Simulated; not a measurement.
# SiBaGeH, PBE: a self-consistent calculation at fixed positions

Program: an electronic-structure code (development build), plane waves with its own PAW datasets. The cell is a known structure type with other elements put in, at an estimated volume. It was generated, and needn't be a real material.

## Input

Lengths are in Å, energies in eV and positions fractional. Keys for the starting density, mixing and convergence are left out.

```yaml
crystal:
  lattice:
    - [2.170657, 3.759684, 0.0]
    - [-2.170657, 3.759684, 0.0]
    - [0.0, 0.0, 5.227176]
  atoms:
    - { symbol: Si, position: [0.6667, 0.6666, 0.5506] }
    - { symbol: Ba, position: [0.0, 0.0, 0.0] }
    - { symbol: Ge, position: [0.3333, 0.3334, 0.4463] }
    - { symbol: H, position: [0.6667, 0.6666, 0.883] }
kpoints:
  mp_grid: { grid: [5, 5, 4], shift: [0.0, 0.0, 0.0] }
magnetization:
  spin_polarized: false
scf:
  occupations: { method: methfessel_paxton, width: 0.0982 }
  lower_state_search: "off"
hamiltonian:
  pseudopotentials: { kind: paw }
  xc: pbe
basis:
  ecutwfc: 420
```

## Result

- Free energy: -10897.4218 eV per cell, -2724.3555 eV per atom (its zero depends on the PAW datasets)
- Energy extrapolated to zero smearing: -10897.4218 eV per cell
- Valence electrons: 29
- k-points at the start of the run: 33
- Spin: not polarised

Electrons near each atom are the smooth valence density's integral over a sphere (radii in Å: Si 1.40, Ba 1.40, Ge 1.40, H 0.66). The spheres may overlap, only waves up to 11 Å⁻¹ are summed, and the values aren't ionic charges.

| Atom | Electrons |
|---|---|
| Si 1 | 3.28 |
| Ba 2 | 7.38 |
| Ge 3 | 12.90 |
| H 4 | 0.67 |

Long-wave Fourier components of the smooth valence density, as its integral over the cell times exp(-iG·r), in electrons:

| h k l | d, Å | Re | Im |
|---|---|---|---|
| 0 0 1 | 5.227 | -6.70 | -2.63 |
| 0 1 0 | 3.760 | -1.89 | -7.22 |
| 1 1 0 | 3.760 | -1.89 | 7.23 |
| 1 0 0 | 3.760 | -1.89 | -7.23 |
| 0 1 1 | 3.052 | 4.85 | 8.78 |
| 0 1 -1 | 3.052 | 11.9 | 6.30 |
| 1 1 1 | 3.052 | 11.9 | -6.30 |
| 1 1 -1 | 3.052 | 4.85 | -8.78 |
| 1 0 1 | 3.052 | 4.85 | 8.78 |
| 1 0 -1 | 3.052 | 11.9 | 6.30 |
| 0 0 2 | 2.614 | 9.95 | 5.76 |
| 1 2 0 | 2.171 | 9.87 | 0.00 |
| 1 -1 0 | 2.171 | 9.87 | 0.00 |
| 2 1 0 | 2.171 | 9.87 | 0.00 |

This state isn't known to be the ground state.
